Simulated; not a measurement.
# ZnAl2Se4, a composed functional: a self-consistent calculation at fixed positions

Program: an electronic-structure code (development build), plane waves with its own PAW datasets. The cell is strained, with displaced atoms. It was generated, and needn't be a real material.

## Input

Lengths are in Å, energies in eV and positions fractional. Keys for the starting density, mixing and convergence are left out.

```yaml
crystal:
  lattice:
    - [0.041738, 5.490033, 0.035784]
    - [5.259204, 0.041738, -0.163423]
    - [2.81232, 2.730446, -5.551462]
  atoms:
    - { symbol: Zn, position: [0.035581, 0.021227, 0.971462] }
    - { symbol: Al, position: [0.774832, 0.241962, 0.499762] }
    - { symbol: Se, position: [0.371531, 0.395381, 0.754219] }
    - { symbol: Se, position: [0.610872, 0.137711, 0.254462] }
    - { symbol: Se, position: [0.833864, 0.839609, 0.75483] }
    - { symbol: Se, position: [0.092622, 0.577016, 0.286531] }
    - { symbol: Al, position: [0.48379, 0.516141, 0.02679] }
kpoints:
  mp_grid: { grid: [2, 2, 2], shift: [0, 0, 0] }
magnetization:
  spin_polarized: false
scf:
  occupations: { method: fermi_dirac }
hamiltonian:
  pseudopotentials: { kind: paw }
  xc: { exchange: pbe, correlation: pbe, exx: { coeff: 0.148 } }
basis:
  ecutwfc: 420
```

## Result

The hybrid ran on the mesh above. Its free energy and density were then corrected to a 4×4×4 mesh, by adding the change that a PBE run showed between the two meshes.

- Free energy: -26278.0043 eV per cell, -3754.0006 eV per atom (its zero depends on the PAW datasets)
- Valence electrons: 82
- k-points at the start of the run: 8
- Spin: not polarised

Electrons near each atom are the smooth valence density's integral over a sphere (radii in Å: Zn 1.40, Al 1.40, Se 1.40). The spheres may overlap, only waves up to 11 Å⁻¹ are summed, and the values aren't ionic charges.

| Atom | Electrons |
|---|---|
| Zn 1 | 11.37 |
| Al 2 | 2.87 |
| Se 3 | 15.23 |
| Se 4 | 15.25 |
| Se 5 | 15.40 |
| Se 6 | 15.45 |
| Al 7 | 2.76 |

Long-wave Fourier components of the smooth valence density, as its integral over the cell times exp(-iG·r), in electrons:

| h k l | d, Å | Re | Im |
|---|---|---|---|
| 0 0 1 | 5.480 | 7.49 | 1.93 |
| 1 0 0 | 4.935 | 6.99 | 2.28 |
| 1 0 1 | 4.881 | 5.62 | -3.43 |
| 0 1 1 | 4.852 | 3.64 | 0.65 |
| 0 1 0 | 4.628 | 1.95 | -3.46 |
| 1 1 1 | 3.826 | 9.99 | -2.37 |
| 1 -1 0 | 3.764 | 9.24 | 0.95 |
| 1 1 2 | 3.189 | 12.7 | -44.6 |
| 1 -1 -1 | 3.182 | 16.0 | -47.2 |
| 0 1 2 | 3.088 | 10.4 | -1.19 |
| 1 1 0 | 3.087 | -0.52 | 38.8 |
| 1 0 -1 | 3.061 | 5.75 | 0.08 |
| 1 -1 1 | 3.029 | 9.99 | 43.9 |
| 1 0 2 | 3.022 | 12.3 | 1.93 |

This state isn't known to be the ground state.
